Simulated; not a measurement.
# S8Ba4Na4, a composed functional: a self-consistent calculation at fixed positions

Program: an electronic-structure code (development build), plane waves with its own PAW datasets. The cell is a known structure type with other elements put in, at an estimated volume. It was generated, and needn't be a real material.

## Input

Lengths are in Å, energies in eV and positions fractional. Keys for the starting density, mixing and convergence are left out.

```yaml
crystal:
  lattice:
    - [7.1281, 0.0, 0.0]
    - [0.0, 4.081119, 0.0]
    - [0.0, 0.0, 13.632034]
  atoms:
    - { symbol: S, position: [0.3988, 0.25, 0.2576] }
    - { symbol: S, position: [0.1012, 0.75, 0.7576] }
    - { symbol: S, position: [0.8988, 0.25, 0.2424] }
    - { symbol: S, position: [0.6012, 0.75, 0.7424] }
    - { symbol: Ba, position: [0.1343, 0.75, 0.3576] }
    - { symbol: Ba, position: [0.3657, 0.25, 0.8576] }
    - { symbol: Ba, position: [0.6343, 0.75, 0.1424] }
    - { symbol: Ba, position: [0.8657, 0.25, 0.6424] }
    - { symbol: S, position: [0.2387, 0.75, 0.025] }
    - { symbol: S, position: [0.2613, 0.25, 0.525] }
    - { symbol: S, position: [0.7387, 0.75, 0.475] }
    - { symbol: S, position: [0.7613, 0.25, 0.975] }
    - { symbol: Na, position: [0.1226, 0.25, 0.1089] }
    - { symbol: Na, position: [0.3774, 0.75, 0.6089] }
    - { symbol: Na, position: [0.6226, 0.25, 0.3911] }
    - { symbol: Na, position: [0.8774, 0.75, 0.8911] }
kpoints:
  mp_grid: { grid: [3, 5, 2], shift: [0.0, 0.5, 0.0] }
magnetization:
  spin_polarized: false
scf:
  occupations: { method: fermi_dirac, width: 0.125 }
  lower_state_search: "off"
hamiltonian:
  pseudopotentials: { kind: paw }
  xc: { exchange: { rpw86: 0.56, pbe: 0.44 }, correlation: pbe }
basis:
  ecutwfc: 420
```

## Result

- Free energy: -37188.1430 eV per cell, -2324.2589 eV per atom (its zero depends on the PAW datasets)
- Energy extrapolated to zero smearing: -37187.7188 eV per cell
- Valence electrons: 124
- k-points at the start of the run: 12
- Spin: not polarised

Electrons near each atom are the smooth valence density's integral over a sphere (radii in Å: S 1.32, Ba 1.40, Na 1.40). The spheres may overlap, only waves up to 11 Å⁻¹ are summed, and the values aren't ionic charges.

| Atom | Electrons |
|---|---|
| S 1 | 5.30 |
| S 2 | 5.30 |
| S 3 | 5.30 |
| S 4 | 5.30 |
| Ba 5 | 7.39 |
| Ba 6 | 7.39 |
| Ba 7 | 7.39 |
| Ba 8 | 7.39 |
| S 9 | 5.25 |
| S 10 | 5.25 |
| S 11 | 5.25 |
| S 12 | 5.25 |
| Na 13 | 8.59 |
| Na 14 | 8.59 |
| Na 15 | 8.59 |
| Na 16 | 8.59 |

Long-wave Fourier components of the smooth valence density, as its integral over the cell times exp(-iG·r), in electrons:

| h k l | d, Å | Re | Im |
|---|---|---|---|
| 0 0 2 | 6.816 | -0.97 | 0.00 |
| 1 0 1 | 6.317 | 7.94 | 0.00 |
| 1 0 -1 | 6.317 | 7.94 | 0.00 |
| 1 0 2 | 4.926 | -7.33 | 0.00 |
| 1 0 -2 | 4.926 | 7.33 | 0.00 |
| 0 1 1 | 3.910 | -15.6 | 0.00 |
| 0 1 -1 | 3.910 | 15.6 | 0.00 |
| 1 0 3 | 3.832 | 1.37 | 0.00 |
| 1 0 -3 | 3.832 | 1.37 | 0.00 |
| 2 0 0 | 3.564 | -10.9 | 0.00 |
| 2 0 1 | 3.448 | -18.7 | 0.00 |
| 2 0 -1 | 3.448 | 18.7 | 0.00 |
| 1 1 1 | 3.428 | -9.81 | 0.00 |
| 1 1 -1 | 3.428 | -9.81 | 0.00 |

This state isn't known to be the ground state.
